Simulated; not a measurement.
# O6PdZn, a composed functional: a self-consistent calculation at fixed positions

Program: an electronic-structure code (development build), plane waves with its own PAW datasets. The cell is a known structure type with other elements put in, at an estimated volume. It was generated, and needn't be a real material.

## Input

Lengths are in Å, energies in eV and positions fractional. Keys for the starting density, mixing and convergence are left out.

```yaml
crystal:
  lattice:
    - [2.289534, 3.965584, 0.0]
    - [-2.289534, 3.965584, 0.0]
    - [0.0, -2.643723, 4.221374]
  atoms:
    - { symbol: O, position: [0.244, 0.624, 0.775] }
    - { symbol: O, position: [0.907, 0.244, 0.775] }
    - { symbol: O, position: [0.624, 0.907, 0.775] }
    - { symbol: O, position: [0.756, 0.376, 0.225] }
    - { symbol: O, position: [0.093, 0.756, 0.225] }
    - { symbol: O, position: [0.376, 0.093, 0.225] }
    - { symbol: Pd, position: [0.0, 0.0, 0.0] }
    - { symbol: Zn, position: [0.5, 0.5, 0.5] }
kpoints:
  mp_grid: { grid: [5, 5, 4], shift: [0.0, 0.0, 0.0] }
magnetization:
  spin_polarized: false
scf:
  occupations: { method: fermi_dirac }
  lower_state_search: "off"
hamiltonian:
  pseudopotentials: { kind: paw }
  xc:
    exchange: { pbe: { weight: 1.0, kappa: 1.255, mu: 0.1984 } }
    correlation: { pbe: { weight: 1.0, beta: 0.0394 } }
basis:
  ecutwfc: 420
```

## Result

- Free energy: -13684.1893 eV per cell, -1710.5237 eV per atom (its zero depends on the PAW datasets)
- Energy extrapolated to zero smearing: -13684.0529 eV per cell
- Valence electrons: 66
- k-points at the start of the run: 51
- Spin: not polarised

Electrons near each atom are the smooth valence density's integral over a sphere (radii in Å: O 0.95, Pd 1.40, Zn 1.40). The spheres may overlap, only waves up to 11 Å⁻¹ are summed, and the values aren't ionic charges.

| Atom | Electrons |
|---|---|
| O 1 | 5.72 |
| O 2 | 5.72 |
| O 3 | 5.72 |
| O 4 | 5.72 |
| O 5 | 5.72 |
| O 6 | 5.72 |
| Pd 7 | 21.22 |
| Zn 8 | 12.63 |

Long-wave Fourier components of the smooth valence density, as its integral over the cell times exp(-iG·r), in electrons:

| h k l | d, Å | Re | Im |
|---|---|---|---|
| 0 0 1 | 4.221 | 8.92 | 0.00 |
| 0 1 0 | 3.784 | 5.34 | 0.00 |
| 1 1 -1 | 3.784 | 5.34 | 0.00 |
| 1 0 0 | 3.784 | 5.34 | 0.00 |
| 0 1 -1 | 3.361 | 23.4 | 0.00 |
| 1 0 -1 | 3.361 | 23.4 | 0.00 |
| 1 1 0 | 3.361 | 23.4 | 0.00 |
| 0 1 1 | 2.474 | 15.2 | 0.00 |
| 1 0 1 | 2.474 | 15.2 | 0.00 |
| 1 1 -2 | 2.474 | 15.2 | 0.00 |
| 1 2 -1 | 2.289 | 5.57 | 0.00 |
| 1 -1 0 | 2.289 | 5.57 | 0.00 |
| 2 1 -1 | 2.289 | 5.57 | 0.00 |
| 1 1 1 | 2.135 | 0.75 | 0.00 |

This state isn't known to be the ground state.
